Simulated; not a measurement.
# CeSi2Mo2C, r2SCAN: a self-consistent calculation at fixed positions

Program: an electronic-structure code (development build), plane waves with its own PAW datasets. The cell is a known structure type with other elements put in, then strained and with its atoms displaced. It was generated, and needn't be a real material.

## Input

Lengths are in Å, energies in eV and positions fractional. Keys for the starting density, mixing and convergence are left out.

```yaml
crystal:
  lattice:
    - [4.095984, 0.002914, -2.3e-05]
    - [0.002914, 4.094536, -0.012943]
    - [-3.0e-05, -0.017048, 5.386697]
  atoms:
    - { symbol: Ce, position: [0.999134, 0.000984, 0.002147] }
    - { symbol: Si, position: [0.510091, 0.498195, 0.221296] }
    - { symbol: Si, position: [0.495241, 0.491267, 0.77358] }
    - { symbol: Mo, position: [0.000843, 0.485588, 0.500024] }
    - { symbol: Mo, position: [0.497962, 0.004368, 0.505706] }
    - { symbol: C, position: [0.006146, 0.998792, 0.504439] }
kpoints:
  mp_grid: { grid: [5, 5, 4], shift: [0.5, 0.5, 0.0] }
magnetization:
  spin_polarized: false
scf:
  occupations: { method: fermi_dirac }
  lower_state_search: standard
hamiltonian:
  pseudopotentials: { kind: paw }
  xc: r2scan
basis:
  ecutwfc: 500
```

## Result

- Free energy: -18057.5616 eV per cell, -3009.5936 eV per atom (its zero depends on the PAW datasets)
- Energy extrapolated to zero smearing: -18057.4799 eV per cell
- Valence electrons: 52
- k-points at the start of the run: 51
- Spin: not polarised

Electrons near each atom are the smooth valence density's integral over a sphere (radii in Å: Ce 1.40, Si 1.40, Mo 1.40, C 1.06). The spheres may overlap, only waves up to 11 Å⁻¹ are summed, and the values aren't ionic charges.

| Atom | Electrons |
|---|---|
| Ce 1 | 9.37 |
| Si 2 | 3.79 |
| Si 3 | 3.85 |
| Mo 4 | 13.25 |
| Mo 5 | 13.25 |
| C 6 | 4.16 |

Long-wave Fourier components of the smooth valence density, as its integral over the cell times exp(-iG·r), in electrons:

| h k l | d, Å | Re | Im |
|---|---|---|---|
| 0 0 1 | 5.387 | -16.8 | 0.41 |
| 1 0 0 | 4.096 | 5.80 | -0.19 |
| 0 1 0 | 4.095 | 5.84 | -1.37 |
| 0 1 -1 | 3.270 | 2.12 | 0.65 |
| 1 0 -1 | 3.260 | 2.06 | 0.61 |
| 1 0 1 | 3.260 | 2.34 | -0.02 |
| 0 1 1 | 3.250 | 2.23 | 1.24 |
| 1 1 0 | 2.898 | -6.40 | -0.58 |
| 1 -1 0 | 2.894 | -6.39 | 0.25 |
| 0 0 2 | 2.693 | 17.9 | -0.76 |
| 1 1 -1 | 2.557 | 14.3 | 0.74 |
| 1 -1 1 | 2.554 | 14.1 | -0.45 |
| 1 1 1 | 2.547 | 14.0 | 0.30 |
| 1 -1 -1 | 2.544 | 14.1 | -0.02 |

This state isn't known to be the ground state.
